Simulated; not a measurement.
# Lu2Cl2O4H4, LDA: a self-consistent calculation at fixed positions

Program: an electronic-structure code (development build), plane waves with its own PAW datasets. The cell is strained, with displaced atoms. It was generated, and needn't be a real material.

## Input

Lengths are in Å, energies in eV and positions fractional. Keys for the starting density, mixing and convergence are left out.

```yaml
crystal:
  lattice:
    - [6.134029, -0.009219, -0.015852]
    - [-0.005238, 3.49405, 0.004263]
    - [-1.688979, 0.010195, 6.299451]
  atoms:
    - { symbol: Lu, position: [0.285246, 0.281018, 0.094211] }
    - { symbol: Lu, position: [0.733647, 0.731947, 0.903865] }
    - { symbol: Cl, position: [0.227195, 0.755273, 0.418581] }
    - { symbol: Cl, position: [0.787837, 0.261383, 0.599295] }
    - { symbol: O, position: [0.118619, 0.762296, 0.901702] }
    - { symbol: O, position: [0.883801, 0.2517, 0.104033] }
    - { symbol: H, position: [0.130371, 0.744065, 0.770829] }
    - { symbol: H, position: [0.864751, 0.265949, 0.239565] }
    - { symbol: O, position: [0.547832, 0.756883, 0.145035] }
    - { symbol: O, position: [0.453809, 0.271696, 0.847385] }
    - { symbol: H, position: [0.6572, 0.751599, 0.298152] }
    - { symbol: H, position: [0.364614, 0.229991, 0.699631] }
kpoints:
  mp_grid: { grid: [3, 5, 3], shift: [0.5, 0.0, 0.5] }
magnetization:
  spin_polarized: false
scf:
  occupations: { method: gaussian, width: 0.0208 }
  lower_state_search: "off"
hamiltonian:
  pseudopotentials: { kind: paw }
  xc: lda
basis:
  ecutwfc: 420
```

## Result

- Free energy: -33372.2539 eV per cell, -2781.0212 eV per atom (its zero depends on the PAW datasets)
- Energy extrapolated to zero smearing: -33372.2539 eV per cell
- Valence electrons: 92
- k-points at the start of the run: 23
- Spin: not polarised

Electrons near each atom are the smooth valence density's integral over a sphere (radii in Å: Lu 1.40, Cl 1.28, O 0.95, H 0.66). The spheres may overlap, only waves up to 11 Å⁻¹ are summed, and the values aren't ionic charges.

| Atom | Electrons |
|---|---|
| Lu 1 | 23.07 |
| Lu 2 | 23.08 |
| Cl 3 | 6.21 |
| Cl 4 | 6.24 |
| O 5 | 5.99 |
| O 6 | 5.93 |
| H 7 | 1.31 |
| H 8 | 1.16 |
| O 9 | 5.83 |
| O 10 | 5.88 |
| H 11 | 0.85 |
| H 12 | 0.99 |

Long-wave Fourier components of the smooth valence density, as its integral over the cell times exp(-iG·r), in electrons:

| h k l | d, Å | Re | Im |
|---|---|---|---|
| 0 0 1 | 6.295 | 42.4 | 0.80 |
| 1 0 0 | 5.921 | -7.22 | 0.37 |
| 1 0 -1 | 5.017 | 13.5 | -0.80 |
| 1 0 1 | 3.841 | -24.2 | 1.68 |
| 0 1 0 | 3.494 | -6.01 | 0.28 |
| 0 0 2 | 3.147 | 14.3 | -0.35 |
| 1 0 -2 | 3.140 | 20.2 | -2.82 |
| 0 1 1 | 3.058 | -17.9 | 0.35 |
| 0 1 -1 | 3.052 | 9.23 | -0.03 |
| 1 -1 0 | 3.012 | 24.6 | -0.78 |
| 1 1 0 | 3.006 | -21.7 | 2.49 |
| 2 0 -1 | 2.998 | -22.2 | 3.36 |
| 2 0 0 | 2.960 | -30.5 | 4.37 |
| 1 -1 -1 | 2.872 | 18.9 | -1.05 |

This state isn't known to be the ground state.
